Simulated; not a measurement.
# Pd5Eu, PBE: a self-consistent calculation at fixed positions

Program: an electronic-structure code (development build), plane waves with its own PAW datasets. The cell is a known structure type with other elements put in, at an estimated volume. It was generated, and needn't be a real material.

## Input

Lengths are in Å, energies in eV and positions fractional. Keys for the starting density, mixing and convergence are left out.

```yaml
crystal:
  lattice:
    - [5.2513696, 0.0, 0.0]
    - [-2.6256843, 4.54782104, 0.0]
    - [0.0, 0.0, 4.30864665]
  atoms:
    - { symbol: Pd, position: [0.3333, 0.6667, 0.0] }
    - { symbol: Pd, position: [0.6666, 0.3333, 0.0] }
    - { symbol: Eu, position: [0.0, 0.0, 0.0] }
    - { symbol: Pd, position: [0.5, 0.0, 0.5] }
    - { symbol: Pd, position: [0.5, 0.5, 0.5] }
    - { symbol: Pd, position: [0.0, 0.5, 0.5] }
kpoints:
  mp_grid: { grid: [4, 4, 4], shift: [0.0, 0.0, 0.0] }
magnetization:
  spin_polarized: true
scf:
  occupations: { method: tetrahedron }
hamiltonian:
  pseudopotentials: { kind: paw }
  xc: pbe
basis:
  ecutwfc: 420
```

## Result

- Free energy: -43632.9618 eV per cell, -7272.1603 eV per atom (its zero depends on the PAW datasets)
- Valence electrons: 107
- k-points at the start of the run: 21
- Spin: collinear
- Total spin moment of the cell: about 6.4 μB

Electrons near each atom are the smooth valence density's integral over a sphere (radii in Å: Pd 1.40, Eu 1.40). The spheres may overlap, only waves up to 11 Å⁻¹ are summed, and the values aren't ionic charges. The spin moments are the program's own, from other spheres that don't overlap.

| Atom | Electrons | Spin moment, μB |
|---|---|---|
| Pd 1 | 17.50 | -0.07 |
| Pd 2 | 17.50 | -0.07 |
| Eu 3 | 14.78 | 6.55 |
| Pd 4 | 17.52 | -0.07 |
| Pd 5 | 17.52 | -0.07 |
| Pd 6 | 17.52 | -0.07 |

Long-wave Fourier components of the smooth valence density, as the integral over the cell of the density times exp(-iG·r), in electrons:

| h k l | d, Å | Re | Im |
|---|---|---|---|
| 0 1 0 | 4.548 | -16.7 | 0.00 |
| 1 -1 0 | 4.548 | -16.7 | 0.00 |
| 1 0 0 | 4.548 | -16.7 | 0.00 |
| 0 0 1 | 4.309 | -1.89 | 0.00 |
| 0 1 1 | 3.128 | 10.0 | 0.00 |
| 0 1 -1 | 3.128 | 10.0 | 0.00 |
| 1 0 1 | 3.128 | 10.0 | 0.00 |
| 1 0 -1 | 3.128 | 10.0 | 0.00 |
| 1 -1 1 | 3.128 | 10.0 | 0.00 |
| 1 -1 -1 | 3.128 | 10.0 | 0.00 |
| 1 1 0 | 2.626 | 18.7 | 0.01 |
| 1 -2 0 | 2.626 | 18.7 | 0.01 |
| 2 -1 0 | 2.626 | 18.7 | 0.01 |
| 0 2 0 | 2.274 | 24.7 | 0.00 |

This state isn't known to be the ground state.
